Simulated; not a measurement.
# K2Cu2As4, PBE: a self-consistent calculation at fixed positions

Program: an electronic-structure code (development build), plane waves with its own PAW datasets. The cell is a known structure type with other elements put in, then strained and with its atoms displaced. It was generated, and needn't be a real material.

## Input

Lengths are in Å, energies in eV and positions fractional. Keys for the starting density, mixing and convergence are left out.

```yaml
crystal:
  lattice:
    - [4.005976, -0.008963, -0.008472]
    - [-0.008963, 4.028709, -0.015334]
    - [-0.021475, -0.038865, 10.172609]
  atoms:
    - { symbol: K, position: [0.299103, 0.222604, 0.242803] }
    - { symbol: K, position: [0.711317, 0.719885, 0.750184] }
    - { symbol: Cu, position: [0.734814, 0.243946, 0.51072] }
    - { symbol: Cu, position: [0.287121, 0.77032, 0.483189] }
    - { symbol: As, position: [0.723064, 0.24387, 0.990579] }
    - { symbol: As, position: [0.239639, 0.721382, 0.006643] }
    - { symbol: As, position: [0.729551, 0.735572, 0.343015] }
    - { symbol: As, position: [0.240636, 0.268146, 0.68356] }
kpoints:
  mp_grid: { grid: [5, 5, 2], shift: [0.5, 0.5, 0.0] }
magnetization:
  spin_polarized: false
scf:
  occupations: { method: fermi_dirac }
  lower_state_search: "off"
hamiltonian:
  pseudopotentials: { kind: paw }
  xc: pbe
basis:
  ecutwfc: 420
```

## Result

- Free energy: -35748.6078 eV per cell, -4468.5760 eV per atom (its zero depends on the PAW datasets)
- Energy extrapolated to zero smearing: -35748.5151 eV per cell
- Valence electrons: 116
- k-points at the start of the run: 26
- Spin: not polarised

Electrons near each atom are the smooth valence density's integral over a sphere (radii in Å: K 1.40, Cu 1.40, As 1.40). The spheres may overlap, only waves up to 11 Å⁻¹ are summed, and the values aren't ionic charges.

| Atom | Electrons |
|---|---|
| K 1 | 8.03 |
| K 2 | 8.09 |
| Cu 3 | 18.38 |
| Cu 4 | 18.48 |
| As 5 | 13.77 |
| As 6 | 13.77 |
| As 7 | 14.09 |
| As 8 | 13.90 |

Long-wave Fourier components of the smooth valence density, as its integral over the cell times exp(-iG·r), in electrons:

| h k l | d, Å | Re | Im |
|---|---|---|---|
| 0 0 1 | 10.172 | -21.5 | 0.72 |
| 0 0 2 | 5.086 | 31.3 | 3.41 |
| 0 1 0 | 4.029 | -1.50 | -0.26 |
| 1 0 0 | 4.006 | -10.8 | 0.29 |
| 0 1 -1 | 3.755 | -15.0 | 0.62 |
| 0 1 1 | 3.736 | 8.80 | -4.46 |
| 1 0 -1 | 3.733 | 0.00 | -4.78 |
| 1 0 1 | 3.722 | 8.88 | -0.09 |
| 0 0 3 | 3.391 | 11.9 | -6.59 |
| 0 1 -2 | 3.170 | 22.9 | 1.95 |
| 1 0 -2 | 3.154 | 11.7 | 5.49 |
| 0 1 2 | 3.146 | -18.4 | 2.86 |
| 1 0 2 | 3.140 | -17.4 | 0.82 |
| 1 -1 0 | 2.847 | -19.2 | 0.62 |

This state isn't known to be the ground state.
